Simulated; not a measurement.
# Ce2Cr2Ge6, a composed functional: a self-consistent calculation at fixed positions

Program: an electronic-structure code (development build), plane waves with its own PAW datasets. The cell is strained, with displaced atoms. It was generated, and needn't be a real material.

## Input

Lengths are in Å, energies in eV and positions fractional. Keys for the starting density, mixing and convergence are left out.

```yaml
crystal:
  lattice:
    - [6.187591, -0.003399, -0.012155]
    - [-3.096739, 5.300509, 0.016062]
    - [-0.011309, 0.010727, 5.692472]
  atoms:
    - { symbol: Ce, position: [0.330916, 0.661819, 0.756493] }
    - { symbol: Ce, position: [0.687069, 0.353151, 0.243894] }
    - { symbol: Cr, position: [0.017722, 0.014053, 0.998826] }
    - { symbol: Cr, position: [0.993454, 0.994226, 0.485904] }
    - { symbol: Ge, position: [0.213466, 0.398931, 0.256531] }
    - { symbol: Ge, position: [0.802828, 0.197449, 0.746266] }
    - { symbol: Ge, position: [0.616971, 0.802423, 0.259126] }
    - { symbol: Ge, position: [0.799951, 0.608184, 0.762312] }
    - { symbol: Ge, position: [0.192745, 0.796874, 0.237807] }
    - { symbol: Ge, position: [0.38809, 0.185725, 0.751612] }
kpoints:
  mp_grid: { grid: [4, 4, 3], shift: [0.0, 0.0, 0.5] }
magnetization:
  spin_polarized: false
scf:
  occupations: { method: gaussian, width: 0.1017 }
  lower_state_search: "off"
hamiltonian:
  pseudopotentials: { kind: paw }
  xc: { exchange: { slater: 0.4, b88: 0.6 }, correlation: vwn5 }
basis:
  ecutwfc: 420
```

## Result

- Free energy: -45618.8484 eV per cell, -4561.8848 eV per atom (its zero depends on the PAW datasets)
- Energy extrapolated to zero smearing: -45618.8123 eV per cell
- Valence electrons: 136
- k-points at the start of the run: 26
- Spin: not polarised

Electrons near each atom are the smooth valence density's integral over a sphere (radii in Å: Ce 1.40, Cr 1.40, Ge 1.40). The spheres may overlap, only waves up to 11 Å⁻¹ are summed, and the values aren't ionic charges.

| Atom | Electrons |
|---|---|
| Ce 1 | 9.41 |
| Ce 2 | 9.42 |
| Cr 3 | 13.56 |
| Cr 4 | 13.55 |
| Ge 5 | 13.23 |
| Ge 6 | 13.17 |
| Ge 7 | 13.22 |
| Ge 8 | 13.18 |
| Ge 9 | 13.19 |
| Ge 10 | 13.19 |

Long-wave Fourier components of the smooth valence density, as its integral over the cell times exp(-iG·r), in electrons:

| h k l | d, Å | Re | Im |
|---|---|---|---|
| 0 0 1 | 5.692 | 1.29 | -0.99 |
| 1 -1 0 | 5.346 | 14.2 | -0.70 |
| 1 0 0 | 5.341 | 13.3 | -0.29 |
| 0 1 0 | 5.299 | 11.6 | 0.72 |
| 1 -1 -1 | 3.907 | -16.9 | -0.60 |
| 1 0 -1 | 3.898 | 16.1 | -0.76 |
| 1 0 1 | 3.892 | -15.0 | -3.18 |
| 1 -1 1 | 3.887 | 15.4 | -5.13 |
| 0 1 1 | 3.886 | 16.7 | 0.90 |
| 0 1 -1 | 3.871 | -17.9 | -1.29 |
| 2 -1 0 | 3.094 | 14.3 | -1.67 |
| 1 -2 0 | 3.069 | 14.8 | -0.77 |
| 1 1 0 | 3.066 | 14.7 | -0.88 |
| 0 0 2 | 2.846 | -46.3 | 3.41 |

This state isn't known to be the ground state.
